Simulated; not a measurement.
# Sr2Se8Ca2, a composed functional: a self-consistent calculation at fixed positions

Program: an electronic-structure code (development build), plane waves with its own PAW datasets. The cell is a known structure type with other elements put in, at an estimated volume. It was generated, and needn't be a real material.

## Input

Lengths are in Å, energies in eV and positions fractional. Keys for the starting density, mixing and convergence are left out.

```yaml
crystal:
  lattice:
    - [-1.447121, 0.0, 7.394513]
    - [6.486318, 0.0, 0.0]
    - [2.519599, 6.488852, 3.697256]
  atoms:
    - { symbol: Sr, position: [0.36411, 0.61411, 0.27178] }
    - { symbol: Sr, position: [0.63589, 0.38589, 0.72822] }
    - { symbol: Se, position: [0.36766, 0.63307, 0.87344] }
    - { symbol: Se, position: [0.7589, 0.99349, 0.87344] }
    - { symbol: Se, position: [0.63234, 0.36693, 0.12656] }
    - { symbol: Se, position: [0.2411, 0.00651, 0.12656] }
    - { symbol: Se, position: [0.94483, 0.35436, 0.35398] }
    - { symbol: Se, position: [0.70119, 0.79166, 0.35398] }
    - { symbol: Se, position: [0.05517, 0.64564, 0.64602] }
    - { symbol: Se, position: [0.29881, 0.20834, 0.64602] }
    - { symbol: Ca, position: [0.00076, 0.75076, 0.99848] }
    - { symbol: Ca, position: [0.99924, 0.24924, 0.00152] }
kpoints:
  mp_grid: { grid: [3, 3, 3], shift: [0.0, 0.0, 0.0] }
magnetization:
  spin_polarized: false
scf:
  occupations: { method: fermi_dirac }
  lower_state_search: "off"
hamiltonian:
  pseudopotentials: { kind: paw }
  xc: { exchange: rpw86, correlation: pbe }
basis:
  ecutwfc: 420
```

## Result

- Free energy: -54865.0257 eV per cell, -4572.0855 eV per atom (its zero depends on the PAW datasets)
- Energy extrapolated to zero smearing: -54864.7916 eV per cell
- Valence electrons: 168
- k-points at the start of the run: 10
- Spin: not polarised

Electrons near each atom are the smooth valence density's integral over a sphere (radii in Å: Sr 1.40, Se 1.40, Ca 1.40). The spheres may overlap, only waves up to 11 Å⁻¹ are summed, and the values aren't ionic charges.

| Atom | Electrons |
|---|---|
| Sr 1 | 8.15 |
| Sr 2 | 8.15 |
| Se 3 | 14.89 |
| Se 4 | 14.89 |
| Se 5 | 14.89 |
| Se 6 | 14.89 |
| Se 7 | 14.87 |
| Se 8 | 14.87 |
| Se 9 | 14.87 |
| Se 10 | 14.87 |
| Ca 11 | 8.59 |
| Ca 12 | 8.59 |

Long-wave Fourier components of the smooth valence density, as its integral over the cell times exp(-iG·r), in electrons:

| h k l | d, Å | Re | Im |
|---|---|---|---|
| 0 0 1 | 6.489 | 20.1 | 0.00 |
| 1 0 0 | 6.425 | 6.93 | 0.00 |
| 1 0 1 | 6.425 | 6.93 | 0.00 |
| 0 1 0 | 5.715 | -12.1 | 0.00 |
| 0 1 1 | 5.715 | 12.1 | 0.00 |
| 1 -1 -1 | 4.133 | 1.93 | 0.00 |
| 1 -1 1 | 4.133 | -1.93 | 0.00 |
| 1 0 -1 | 3.734 | -18.1 | 0.00 |
| 1 0 2 | 3.734 | -18.1 | 0.00 |
| 2 0 1 | 3.697 | -11.5 | 0.00 |
| 1 1 0 | 3.655 | 4.41 | 0.00 |
| 1 1 2 | 3.655 | -4.41 | 0.00 |
| 0 1 2 | 3.578 | -14.8 | 0.00 |
| 0 1 -1 | 3.578 | 14.8 | 0.00 |

This state isn't known to be the ground state.
